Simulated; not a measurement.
# ZnS, a composed functional: a self-consistent calculation at fixed positions

Program: an electronic-structure code (development build), plane waves with its own PAW datasets. The cell is a known structure type with other elements put in, at an estimated volume. It was generated, and needn't be a real material.

## Input

Lengths are in Å, energies in eV and positions fractional. Keys for the starting density, mixing and convergence are left out.

```yaml
crystal:
  lattice:
    - [0.0, 2.718131, 2.718131]
    - [2.718131, 0.0, 2.718131]
    - [2.718131, 2.718131, 0.0]
  atoms:
    - { symbol: Zn, position: [0.0, 0.0, 0.0] }
    - { symbol: S, position: [0.25, 0.25, 0.25] }
kpoints:
  mp_grid: { grid: [6, 6, 6], shift: [0.0, 0.0, 0.0] }
magnetization:
  spin_polarized: false
scf:
  occupations: { method: fermi_dirac }
  lower_state_search: "off"
hamiltonian:
  pseudopotentials: { kind: paw }
  xc: { exchange: r2scan, correlation: pbe }
basis:
  ecutwfc: 500
```

## Result

- Free energy: -4233.0185 eV per cell, -2116.5092 eV per atom (its zero depends on the PAW datasets)
- Energy extrapolated to zero smearing: -4233.0185 eV per cell
- Valence electrons: 18
- k-points at the start of the run: 16
- Spin: not polarised

Electrons near each atom are the smooth valence density's integral over a sphere (radii in Å: Zn 1.40, S 1.32). The spheres may overlap, only waves up to 11 Å⁻¹ are summed, and the values aren't ionic charges.

| Atom | Electrons |
|---|---|
| Zn 1 | 11.36 |
| S 2 | 5.48 |

Long-wave Fourier components of the smooth valence density, as its integral over the cell times exp(-iG·r), in electrons:

| h k l | d, Å | Re | Im |
|---|---|---|---|
| 0 1 0 | 3.139 | 8.60 | -2.88 |
| 1 0 0 | 3.139 | 8.60 | -2.88 |
| 1 1 1 | 3.139 | 8.60 | 2.88 |
| 0 0 1 | 3.139 | 8.60 | -2.88 |
| 0 1 1 | 2.718 | 5.79 | 0.00 |
| 1 0 1 | 2.718 | 5.79 | 0.00 |
| 1 1 0 | 2.718 | 5.79 | 0.00 |
| 0 1 -1 | 1.922 | 6.85 | 0.00 |
| 1 0 -1 | 1.922 | 6.85 | 0.00 |
| 1 1 2 | 1.922 | 6.85 | 0.00 |
| 1 2 1 | 1.922 | 6.85 | 0.00 |
| 1 -1 0 | 1.922 | 6.85 | 0.00 |
| 2 1 1 | 1.922 | 6.85 | 0.00 |
| 2 2 1 | 1.639 | 5.36 | -0.10 |

This state isn't known to be the ground state.
